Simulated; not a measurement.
# Pt4Mo2, r2SCAN: a self-consistent calculation at fixed positions

Program: an electronic-structure code (development build), plane waves with its own PAW datasets. The cell is a crystal's, with a point defect. It was generated, and needn't be a real material.

## Input

Lengths are in Å, energies in eV and positions fractional. Keys for the starting density, mixing and convergence are left out.

```yaml
crystal:
  lattice:
    - [0.01144, 0.011908, 4.000231]
    - [5.462801, 0.014894, 0.016065]
    - [1.371152, 4.118019, -1.983556]
  atoms:
    - { symbol: Pt, position: [0.382728, 0.312473, 0.738923] }
    - { symbol: Pt, position: [0.339227, 0.824533, 0.69451] }
    - { symbol: Pt, position: [0.599105, 0.170094, 0.282654] }
    - { symbol: Mo, position: [0.640182, 0.684623, 0.284263] }
    - { symbol: Mo, position: [0.996276, 0.995366, 0.988022] }
    - { symbol: Pt, position: [0.010121, 0.51115, 0.976932] }
kpoints:
  mp_grid: { grid: [5, 4, 5], shift: [0.0, 0.5, 0.5] }
magnetization:
  spin_polarized: false
scf:
  occupations: { method: methfessel_paxton, width: 0.0127 }
  lower_state_search: "off"
hamiltonian:
  pseudopotentials: { kind: paw }
  xc: r2scan
basis:
  ecutwfc: 500
```

## Result

- Free energy: -60081.0720 eV per cell, -10013.5120 eV per atom (its zero depends on the PAW datasets)
- Energy extrapolated to zero smearing: -60081.0720 eV per cell
- Valence electrons: 100
- k-points at the start of the run: 50
- Spin: not polarised

Electrons near each atom are the smooth valence density's integral over a sphere (radii in Å: Pt 1.40, Mo 1.40). The spheres may overlap, only waves up to 11 Å⁻¹ are summed, and the values aren't ionic charges.

| Atom | Electrons |
|---|---|
| Pt 1 | 17.52 |
| Pt 2 | 17.38 |
| Pt 3 | 17.51 |
| Mo 4 | 12.84 |
| Mo 5 | 12.93 |
| Pt 6 | 17.40 |

Long-wave Fourier components of the smooth valence density, as its integral over the cell times exp(-iG·r), in electrons:

| h k l | d, Å | Re | Im |
|---|---|---|---|
| 0 1 0 | 5.177 | 0.06 | -1.93 |
| 0 0 1 | 4.120 | 13.0 | 5.96 |
| 0 1 1 | 3.884 | -7.27 | -4.53 |
| 1 0 0 | 3.607 | -10.4 | -5.39 |
| 1 0 -1 | 3.590 | -4.83 | -1.87 |
| 1 1 0 | 3.180 | -3.50 | 7.05 |
| 1 -1 -1 | 3.158 | -0.89 | -0.70 |
| 0 1 -1 | 2.815 | -3.09 | 1.54 |
| 1 -1 0 | 2.779 | -6.28 | -5.87 |
| 1 1 -1 | 2.779 | -6.05 | 0.76 |
| 0 2 1 | 2.597 | -5.94 | -2.03 |
| 0 2 0 | 2.588 | -5.91 | 0.63 |
| 1 1 1 | 2.319 | -1.56 | 4.58 |
| 1 -1 -2 | 2.301 | -2.23 | 2.58 |

This state isn't known to be the ground state.
